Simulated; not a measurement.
# I2Ag2, r2SCAN: a self-consistent calculation at fixed positions

Program: an electronic-structure code (development build), plane waves with its own PAW datasets. The cell is a slab in vacuum. It was generated, and needn't be a real material.

## Input

Lengths are in Å, energies in eV and positions fractional. Keys for the starting density, mixing and convergence are left out.

```yaml
crystal:
  lattice:
    - [8.720838, 0.0, 0.0]
    - [1.015378, 4.458869, 0.0]
    - [0.0, 0.0, 18.60313241]
  atoms:
    - { symbol: I, position: [0.049545, 0.537731, 0.48558377] }
    - { symbol: I, position: [0.608029, 0.687275, 0.4569123] }
    - { symbol: Ag, position: [0.813402, 0.721109, 0.5430877] }
    - { symbol: Ag, position: [0.245118, 0.929802, 0.52480369] }
kpoints:
  mp_grid: { grid: [2, 4, 1], shift: [0.5, 0.0, 0.0] }
magnetization:
  spin_polarized: false
scf:
  occupations: { method: gaussian, width: 0.1635 }
  lower_state_search: "off"
hamiltonian:
  pseudopotentials: { kind: paw }
  xc: r2scan
efield:
  axis: 3
  dipole_correction: true
basis:
  ecutwfc: 500
```

## Result

- Free energy: -30262.0309 eV per cell, -7565.5077 eV per atom (its zero depends on the PAW datasets)
- Energy extrapolated to zero smearing: -30262.0309 eV per cell
- Valence electrons: 72
- k-points at the start of the run: 4
- Spin: not polarised

Electrons near each atom are the smooth valence density's integral over a sphere (radii in Å: I 1.40, Ag 1.40). The spheres may overlap, only waves up to 11 Å⁻¹ are summed, and the values aren't ionic charges.

| Atom | Electrons |
|---|---|
| I 1 | 15.26 |
| I 2 | 15.16 |
| Ag 3 | 18.36 |
| Ag 4 | 17.81 |

Long-wave Fourier components of the smooth valence density, as its integral over the cell times exp(-iG·r), in electrons:

| h k l | d, Å | Re | Im |
|---|---|---|---|
| 0 0 1 | 18.603 | -69.4 | 1.84 |
| 0 0 2 | 9.302 | 62.2 | -3.63 |
| 1 0 0 | 8.503 | 10.1 | 3.74 |
| 1 0 1 | 7.734 | -9.51 | 0.88 |
| 1 0 -1 | 7.734 | -10.7 | -6.81 |
| 1 0 2 | 6.276 | 8.91 | -6.23 |
| 1 0 -2 | 6.276 | 11.3 | 7.86 |
| 0 0 3 | 6.201 | -51.5 | 5.28 |
| 1 0 3 | 5.010 | -8.26 | 11.4 |
| 1 0 -3 | 5.010 | -11.6 | -6.89 |
| 0 0 4 | 4.651 | 39.2 | -6.64 |
| 0 1 0 | 4.459 | -6.63 | 37.1 |
| 1 1 0 | 4.368 | -22.7 | -16.1 |
| 0 1 1 | 4.336 | 4.75 | -31.8 |

This state isn't known to be the ground state.
